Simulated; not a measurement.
# O3LaV, a composed functional: a self-consistent calculation at fixed positions

Program: an electronic-structure code (development build), plane waves with its own PAW datasets. The cell is strained, with displaced atoms. It was generated, and needn't be a real material.

## Input

Lengths are in Å, energies in eV and positions fractional. Keys for the starting density, mixing and convergence are left out.

```yaml
crystal:
  lattice:
    - [3.856709, 0.014384, 0.02904]
    - [0.014384, 3.81491, -0.037978]
    - [0.02904, -0.037978, 3.802081]
  atoms:
    - { symbol: O, position: [0.496783, 0.490678, 0.034836] }
    - { symbol: O, position: [0.982083, 0.48259, 0.520531] }
    - { symbol: O, position: [0.498935, 0.98887, 0.479751] }
    - { symbol: La, position: [0.971505, 0.990235, 0.993856] }
    - { symbol: V, position: [0.507001, 0.485948, 0.52632], spin: 2.0 }
kpoints:
  mp_grid: { grid: [5, 5, 5], shift: [0, 0, 0] }
magnetization:
  spin_polarized: true
scf:
  occupations: { method: fermi_dirac }
hamiltonian:
  pseudopotentials: { kind: paw }
  xc:
    exchange: hjs_pbesol
    correlation: pbesol
    exx: { coeff: 0.207, omega: 0.24 }
basis:
  ecutwfc: 420
```

## Result

- Free energy: -10769.7266 eV per cell, -2153.9453 eV per atom (its zero depends on the PAW datasets)
- Energy extrapolated to zero smearing: -10769.7190 eV per cell
- Valence electrons: 42
- k-points at the start of the run: 63
- Spin: collinear
- Total spin moment of the cell: about 2.0 μB

Electrons near each atom are the smooth valence density's integral over a sphere (radii in Å: O 0.95, La 1.40, V 1.40). The spheres may overlap, only waves up to 11 Å⁻¹ are summed, and the values aren't ionic charges. The spin moments are the program's own, from other spheres that don't overlap.

| Atom | Electrons | Spin moment, μB |
|---|---|---|
| O 1 | 5.82 | 0.02 |
| O 2 | 5.81 | 0.02 |
| O 3 | 5.81 | 0.03 |
| La 4 | 8.12 | 0.03 |
| V 5 | 13.84 | 1.33 |

Long-wave Fourier components of the smooth valence density, as the integral over the cell of the density times exp(-iG·r), in electrons:

| h k l | d, Å | Re | Im |
|---|---|---|---|
| 1 0 0 | 3.856 | -9.23 | 1.89 |
| 0 1 0 | 3.814 | -9.02 | -1.00 |
| 0 0 1 | 3.801 | -9.01 | 0.70 |
| 1 0 1 | 2.728 | 6.58 | 0.60 |
| 1 1 0 | 2.722 | 6.86 | 0.21 |
| 0 1 -1 | 2.720 | 6.65 | 2.12 |
| 1 -1 0 | 2.701 | 6.59 | -0.54 |
| 1 0 -1 | 2.687 | 6.85 | -1.13 |
| 0 1 1 | 2.666 | 6.64 | -0.51 |
| 1 -1 1 | 2.228 | 6.26 | 1.10 |
| 1 1 -1 | 2.217 | 5.73 | 1.10 |
| 1 1 1 | 2.210 | 5.89 | 1.88 |
| 1 -1 -1 | 2.176 | 5.72 | 0.37 |
| 2 0 0 | 1.928 | 15.2 | 0.73 |

This state isn't known to be the ground state. A hybrid can settle in a wrong state on a partly filled d or f shell, so these values are doubtful.
